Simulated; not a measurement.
# Te2Rh6, PBEsol with spin-orbit coupling: a self-consistent calculation at fixed positions

Program: an electronic-structure code (development build), plane waves with its own PAW datasets. The cell is a known structure type with other elements put in, then strained and with its atoms displaced. It was generated, and needn't be a real material.

## Input

Lengths are in Å, energies in eV and positions fractional. Keys for the starting density, mixing and convergence are left out.

```yaml
crystal:
  lattice:
    - [5.930028, 0.259319, -0.095511]
    - [-2.740437, 4.983332, 0.032217]
    - [-0.076191, -0.014313, 4.866001]
  atoms:
    - { symbol: Te, position: [0.317317, 0.677216, 0.249687] }
    - { symbol: Te, position: [0.646659, 0.325324, 0.765604] }
    - { symbol: Rh, position: [0.89556, 0.720777, 0.24222] }
    - { symbol: Rh, position: [0.189181, 0.818199, 0.760123] }
    - { symbol: Rh, position: [0.311321, 0.187658, 0.202112] }
    - { symbol: Rh, position: [0.169062, 0.309795, 0.752794] }
    - { symbol: Rh, position: [0.844469, 0.188265, 0.166349] }
    - { symbol: Rh, position: [0.635461, 0.797548, 0.709746] }
kpoints:
  mp_grid: { grid: [4, 4, 4], shift: [0.0, 0.0, 0.0] }
magnetization:
  noncollinear: true
  spin_orbit: true
scf:
  occupations: { method: fermi_dirac, width: 0.0214 }
hamiltonian:
  pseudopotentials: { kind: paw_fr }
  xc: pbesol
basis:
  ecutwfc: 420
```

## Result

- Free energy: -51848.4582 eV per cell, -6481.0573 eV per atom (its zero depends on the PAW datasets)
- Energy extrapolated to zero smearing: -51848.4503 eV per cell
- Valence electrons: 134
- k-points at the start of the run: 36
- Spin: spinor wavefunctions, with every site's spin moment under 0.01 μB

Electrons near each atom are the smooth valence density's integral over a sphere (radii in Å: Te 1.40, Rh 1.40). The spheres may overlap, only waves up to 11 Å⁻¹ are summed, and the values aren't ionic charges.

| Atom | Electrons |
|---|---|
| Te 1 | 14.10 |
| Te 2 | 14.07 |
| Rh 3 | 16.05 |
| Rh 4 | 16.12 |
| Rh 5 | 16.16 |
| Rh 6 | 16.10 |
| Rh 7 | 16.11 |
| Rh 8 | 16.05 |

Long-wave Fourier components of the smooth valence density, as its integral over the cell times exp(-iG·r), in electrons:

| h k l | d, Å | Re | Im |
|---|---|---|---|
| 1 0 0 | 5.319 | 3.85 | -9.28 |
| 0 1 0 | 5.098 | 1.66 | 1.10 |
| 1 -1 0 | 4.930 | 1.76 | 0.33 |
| 0 0 1 | 4.864 | 10.8 | 2.03 |
| 1 0 -1 | 3.645 | 4.15 | 10.3 |
| 1 0 1 | 3.537 | 4.49 | -10.8 |
| 0 1 -1 | 3.526 | 2.92 | -9.39 |
| 0 1 1 | 3.513 | 1.89 | -13.8 |
| 1 -1 -1 | 3.505 | 0.06 | -1.63 |
| 1 -1 1 | 3.421 | -5.95 | -2.04 |
| 1 1 0 | 3.064 | 0.72 | 0.55 |
| 2 -1 0 | 2.955 | -2.66 | -4.22 |
| 1 -2 0 | 2.841 | -2.29 | 5.20 |
| 2 0 0 | 2.660 | -28.8 | -1.25 |

This state isn't known to be the ground state.
